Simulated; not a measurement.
# Mn4Ge2O8, PBE +U: a self-consistent calculation at fixed positions

Program: an electronic-structure code (development build), plane waves with its own PAW datasets. The cell is strained, with displaced atoms. It was generated, and needn't be a real material.

## Input

Lengths are in Å, energies in eV and positions fractional. Keys for the starting density, mixing and convergence are left out.

```yaml
crystal:
  lattice:
    - [5.109185, -0.018555, 0.053362]
    - [-0.032701, 9.083314, -0.070534]
    - [0.029957, -0.022467, 2.932386]
  atoms:
    - { symbol: Mn, position: [0.084941, 0.322531, 0.454086], spin: 4.5 }
    - { symbol: Mn, position: [0.924615, 0.677141, 0.470798], spin: 4.5 }
    - { symbol: Mn, position: [0.573042, 0.179114, 0.457866], spin: -4.5 }
    - { symbol: Mn, position: [0.409462, 0.82617, 0.471406], spin: -4.5 }
    - { symbol: Ge, position: [0.999835, 0.016801, 0.983299] }
    - { symbol: Ge, position: [0.507551, 0.510909, 0.998206] }
    - { symbol: O, position: [0.231301, 0.049292, 0.479409] }
    - { symbol: O, position: [0.791298, 0.939055, 0.482195] }
    - { symbol: O, position: [0.734698, 0.452272, 0.53214] }
    - { symbol: O, position: [0.271697, 0.550322, 0.45823] }
    - { symbol: O, position: [0.373543, 0.303211, 0.020857] }
    - { symbol: O, position: [0.611753, 0.67136, 0.044136] }
    - { symbol: O, position: [0.877534, 0.193373, 0.028729] }
    - { symbol: O, position: [0.156359, 0.816411, 0.963577] }
kpoints:
  mp_grid: { grid: [4, 2, 6], shift: [0.5, 0.0, 0.5] }
magnetization:
  spin_polarized: true
scf:
  occupations: { method: fermi_dirac }
hamiltonian:
  pseudopotentials: { kind: paw }
  xc: pbe
  hubbard:
    projectors: all-electron-ortho-atomic
    sites: [{ species: Mn, l: d, u_eff: 6.09 }]
basis:
  ecutwfc: 420
```

## Result

- Free energy: -28717.4036 eV per cell, -2051.2431 eV per atom (its zero depends on the PAW datasets)
- Energy extrapolated to zero smearing: -28717.4036 eV per cell
- Valence electrons: 136
- k-points at the start of the run: 24
- Spin: collinear
- Total spin moment of the cell: about 0.0 μB

Electrons near each atom are the smooth valence density's integral over a sphere (radii in Å: Mn 1.40, Ge 1.40, O 0.95). The spheres may overlap, only waves up to 11 Å⁻¹ are summed, and the values aren't ionic charges. The spin moments are the program's own, from other spheres that don't overlap.

| Atom | Electrons | Spin moment, μB |
|---|---|---|
| Mn 1 | 14.54 | 3.95 |
| Mn 2 | 14.23 | 4.11 |
| Mn 3 | 14.45 | -4.01 |
| Mn 4 | 14.62 | -3.93 |
| Ge 5 | 14.67 | -0.01 |
| Ge 6 | 15.42 | 0.00 |
| O 7 | 5.82 | -0.02 |
| O 8 | 5.76 | -0.02 |
| O 9 | 5.80 | 0.02 |
| O 10 | 5.81 | 0.02 |
| O 11 | 5.83 | 0.01 |
| O 12 | 6.07 | 0.01 |
| O 13 | 5.92 | -0.01 |
| O 14 | 5.84 | -0.03 |

Long-wave Fourier components of the smooth valence density, as its integral over the cell times exp(-iG·r), in electrons:

| h k l | d, Å | Re | Im |
|---|---|---|---|
| 0 1 0 | 9.082 | -0.38 | -0.71 |
| 1 0 0 | 5.108 | -0.13 | -2.62 |
| 0 2 0 | 4.541 | -5.58 | -3.63 |
| 1 -1 0 | 4.466 | 11.6 | -0.59 |
| 1 1 0 | 4.439 | 13.0 | -3.75 |
| 1 -2 0 | 3.406 | -15.2 | 1.51 |
| 1 2 0 | 3.382 | 15.9 | 2.42 |
| 0 3 0 | 3.027 | -1.16 | 3.53 |
| 0 0 1 | 2.932 | -21.1 | -11.1 |
| 0 1 -1 | 2.803 | 1.64 | -2.49 |
| 0 1 1 | 2.777 | -2.52 | -0.30 |
| 1 -3 0 | 2.612 | 41.2 | 5.65 |
| 1 3 0 | 2.596 | 39.2 | -5.51 |
| 1 0 1 | 2.566 | -2.17 | 2.68 |

This state isn't known to be the ground state.
